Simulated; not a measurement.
# Cu4Pb2O4, PBE0: a self-consistent calculation at fixed positions

Program: an electronic-structure code (development build), plane waves with its own PAW datasets. The cell is strained, with displaced atoms. It was generated, and needn't be a real material.

## Input

Lengths are in Å, energies in eV and positions fractional. Keys for the starting density, mixing and convergence are left out.

```yaml
crystal:
  lattice:
    - [4.173676, 4.22164, 0.071321]
    - [4.034917, -4.084001, 0.000561]
    - [4.027319, 0.030397, -4.400045]
  atoms:
    - { symbol: Cu, position: [0.007297, 0.997734, 0.998138] }
    - { symbol: Cu, position: [0.999049, 0.00181, 0.50123] }
    - { symbol: Pb, position: [0.371297, 0.628175, 0.749462] }
    - { symbol: Pb, position: [0.628466, 0.368414, 0.24796] }
    - { symbol: O, position: [0.349251, 0.979286, 0.796386] }
    - { symbol: O, position: [0.012958, 0.651915, 0.707091] }
    - { symbol: O, position: [0.637045, 0.00926, 0.225948] }
    - { symbol: O, position: [0.99212, 0.349583, 0.291572] }
    - { symbol: Cu, position: [0.508018, 0.995382, 0.006652] }
    - { symbol: Cu, position: [0.989895, 0.495421, 0.507762] }
kpoints:
  mp_grid: { grid: [2, 2, 3], shift: [0, 0, 0] }
magnetization:
  spin_polarized: false
scf:
  occupations: { method: fermi_dirac, width: 0.0202 }
hamiltonian:
  pseudopotentials: { kind: paw }
  xc: pbe0
basis:
  ecutwfc: 420
```

## Result

The hybrid ran on the mesh above. Its free energy and density were then corrected to a 4×4×4 mesh, by adding the change that a PBE run showed between the two meshes.

- Free energy: -52577.1562 eV per cell, -5257.7156 eV per atom (its zero depends on the PAW datasets)
- Valence electrons: 128
- k-points at the start of the run: 8
- Spin: not polarised

Electrons near each atom are the smooth valence density's integral over a sphere (radii in Å: Cu 1.40, Pb 1.40, O 0.95). The spheres may overlap, only waves up to 11 Å⁻¹ are summed, and the values aren't ionic charges.

| Atom | Electrons |
|---|---|
| Cu 1 | 18.75 |
| Cu 2 | 19.16 |
| Pb 3 | 11.96 |
| Pb 4 | 11.96 |
| O 5 | 5.73 |
| O 6 | 5.75 |
| O 7 | 5.75 |
| O 8 | 5.76 |
| Cu 9 | 18.91 |
| Cu 10 | 19.06 |

Long-wave Fourier components of the smooth valence density, as the integral over the cell of the density times exp(-iG·r), in electrons:

| h k l | d, Å | Re | Im |
|---|---|---|---|
| 1 0 0 | 5.003 | 23.4 | 0.77 |
| 1 0 1 | 4.864 | -14.0 | 0.72 |
| 0 1 0 | 4.833 | 23.8 | 0.32 |
| 0 1 1 | 4.805 | 13.0 | -0.11 |
| 0 0 1 | 4.435 | -0.36 | 0.28 |
| 1 -1 0 | 4.151 | -14.7 | 0.06 |
| 1 1 1 | 4.101 | 0.43 | 1.82 |
| 1 -1 -1 | 3.056 | 2.08 | -0.45 |
| 1 1 0 | 3.050 | 5.60 | -1.69 |
| 1 -1 1 | 3.006 | -1.69 | 0.37 |
| 1 1 2 | 2.973 | 0.57 | 0.22 |
| 2 0 1 | 2.967 | -25.0 | -4.67 |
| 0 2 1 | 2.870 | 23.2 | 1.49 |
| 1 0 -1 | 2.679 | -47.1 | -3.14 |

This state isn't known to be the ground state.
